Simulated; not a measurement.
# P2Ni2Nd, PBE: a self-consistent calculation at fixed positions

Program: an electronic-structure code (development build), plane waves with its own PAW datasets. The cell is a known structure type with other elements put in, then strained and with its atoms displaced. It was generated, and needn't be a real material.

## Input

Lengths are in Å, energies in eV and positions fractional. Keys for the starting density, mixing and convergence are left out.

```yaml
crystal:
  lattice:
    - [0.083552, 4.113412, 0.056845]
    - [4.174331, 0.083552, 0.049823]
    - [2.071853, 2.033347, -4.593084]
  atoms:
    - { symbol: P, position: [0.38233, 0.406297, 0.26463] }
    - { symbol: P, position: [0.662963, 0.635156, 0.764594] }
    - { symbol: Ni, position: [0.75021, 0.249584, 0.497084] }
    - { symbol: Ni, position: [0.293597, 0.772844, 0.488258] }
    - { symbol: Nd, position: [0.011185, 0.082545, 0.969821] }
kpoints:
  mp_grid: { grid: [5, 5, 4], shift: [0.5, 0.5, 0.0] }
magnetization:
  spin_polarized: false
scf:
  occupations: { method: fermi_dirac }
  lower_state_search: "off"
hamiltonian:
  pseudopotentials: { kind: paw }
  xc: pbe
basis:
  ecutwfc: 420
```

## Result

- Free energy: -20524.7883 eV per cell, -4104.9577 eV per atom (its zero depends on the PAW datasets)
- Energy extrapolated to zero smearing: -20524.4906 eV per cell
- Valence electrons: 60
- k-points at the start of the run: 51
- Spin: not polarised

Electrons near each atom are the smooth valence density's integral over a sphere (radii in Å: P 1.39, Ni 1.38, Nd 1.40). The spheres may overlap, only waves up to 11 Å⁻¹ are summed, and the values aren't ionic charges.

| Atom | Electrons |
|---|---|
| P 1 | 4.87 |
| P 2 | 4.75 |
| Ni 3 | 17.83 |
| Ni 4 | 17.83 |
| Nd 5 | 11.59 |

Long-wave Fourier components of the smooth valence density, as its integral over the cell times exp(-iG·r), in electrons:

| h k l | d, Å | Re | Im |
|---|---|---|---|
| 0 0 1 | 4.644 | -22.0 | 0.41 |
| 0 1 0 | 3.839 | 5.57 | -3.89 |
| 1 0 0 | 3.797 | 1.05 | 0.47 |
| 0 1 1 | 3.772 | 3.22 | -1.95 |
| 1 0 1 | 3.721 | 7.57 | 1.65 |
| 1 1 1 | 2.987 | -17.2 | 0.51 |
| 1 -1 0 | 2.871 | -18.0 | 4.44 |
| 1 1 0 | 2.555 | 28.2 | -7.90 |
| 0 1 -1 | 2.514 | 2.76 | -3.04 |
| 1 0 -1 | 2.506 | 10.5 | -2.11 |
| 1 1 2 | 2.472 | 28.9 | -3.80 |
| 0 1 2 | 2.459 | 6.66 | -1.13 |
| 1 -1 -1 | 2.445 | 28.3 | -1.55 |
| 1 0 2 | 2.441 | 3.72 | 1.15 |

This state isn't known to be the ground state.
